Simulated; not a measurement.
# O6Cr2, r2SCAN: a self-consistent calculation at fixed positions

Program: an electronic-structure code (development build), plane waves with its own PAW datasets. The cell is strained, with displaced atoms. It was generated, and needn't be a real material.

## Input

Lengths are in Å, energies in eV and positions fractional. Keys for the starting density, mixing and convergence are left out.

```yaml
crystal:
  lattice:
    - [2.52103952, 4.34909608, -0.00788056]
    - [2.41076872, -4.28738207, 0.02740273]
    - [-0.02341112, 0.02368025, -5.97085174]
  atoms:
    - { symbol: O, position: [0.15177844, 0.48065726, 0.73890219] }
    - { symbol: O, position: [0.46487469, 0.13485084, 0.25666545] }
    - { symbol: Cr, position: [0.90498172, 0.12686522, 0.7564766] }
    - { symbol: Cr, position: [0.1186389, 0.89235198, 0.2565548] }
    - { symbol: O, position: [0.86407707, 0.86241805, 0.00677693] }
    - { symbol: O, position: [0.84517936, 0.87907264, 0.48709261] }
    - { symbol: O, position: [0.6480381, 0.21645796, 0.76634138] }
    - { symbol: O, position: [0.23865808, 0.69704308, 0.2439095] }
kpoints:
  mp_grid: { grid: [4, 4, 3], shift: [0.5, 0.5, 0.0] }
magnetization:
  spin_polarized: false
scf:
  occupations: { method: fermi_dirac }
  lower_state_search: "off"
hamiltonian:
  pseudopotentials: { kind: paw }
  xc: r2scan
basis:
  ecutwfc: 500
```

## Result

- Free energy: -10168.5727 eV per cell, -1271.0716 eV per atom (its zero depends on the PAW datasets)
- Energy extrapolated to zero smearing: -10168.5726 eV per cell
- Valence electrons: 64
- k-points at the start of the run: 24
- Spin: not polarised

Electrons near each atom are the smooth valence density's integral over a sphere (radii in Å: O 0.95, Cr 1.40). The spheres may overlap, only waves up to 11 Å⁻¹ are summed, and the values aren't ionic charges.

| Atom | Electrons |
|---|---|
| O 1 | 5.72 |
| O 2 | 5.79 |
| Cr 3 | 15.98 |
| Cr 4 | 17.17 |
| O 5 | 5.58 |
| O 6 | 5.58 |
| O 7 | 5.68 |
| O 8 | 6.19 |

Long-wave Fourier components of the smooth valence density, as the integral over the cell of the density times exp(-iG·r), in electrons:

| h k l | d, Å | Re | Im |
|---|---|---|---|
| 0 0 1 | 5.971 | 0.17 | -0.69 |
| 1 0 0 | 4.329 | 18.6 | 0.76 |
| 1 -1 0 | 4.317 | -0.71 | 0.18 |
| 0 1 0 | 4.236 | 20.9 | 1.90 |
| 1 -1 1 | 3.512 | -25.0 | -0.63 |
| 1 0 -1 | 3.510 | 17.8 | -4.19 |
| 1 0 1 | 3.500 | -17.4 | 5.55 |
| 1 -1 -1 | 3.485 | 24.4 | -0.50 |
| 0 1 -1 | 3.473 | -20.0 | 6.39 |
| 0 1 1 | 3.437 | 19.6 | -6.90 |
| 0 0 2 | 2.985 | -26.7 | 2.15 |
| 2 -1 0 | 2.514 | 2.82 | 16.2 |
| 1 1 0 | 2.465 | 14.9 | 14.7 |
| 1 -1 2 | 2.465 | 16.7 | 1.54 |

This state isn't known to be the ground state. Spin polarisation was switched off, and a magnetic state may lie much lower.
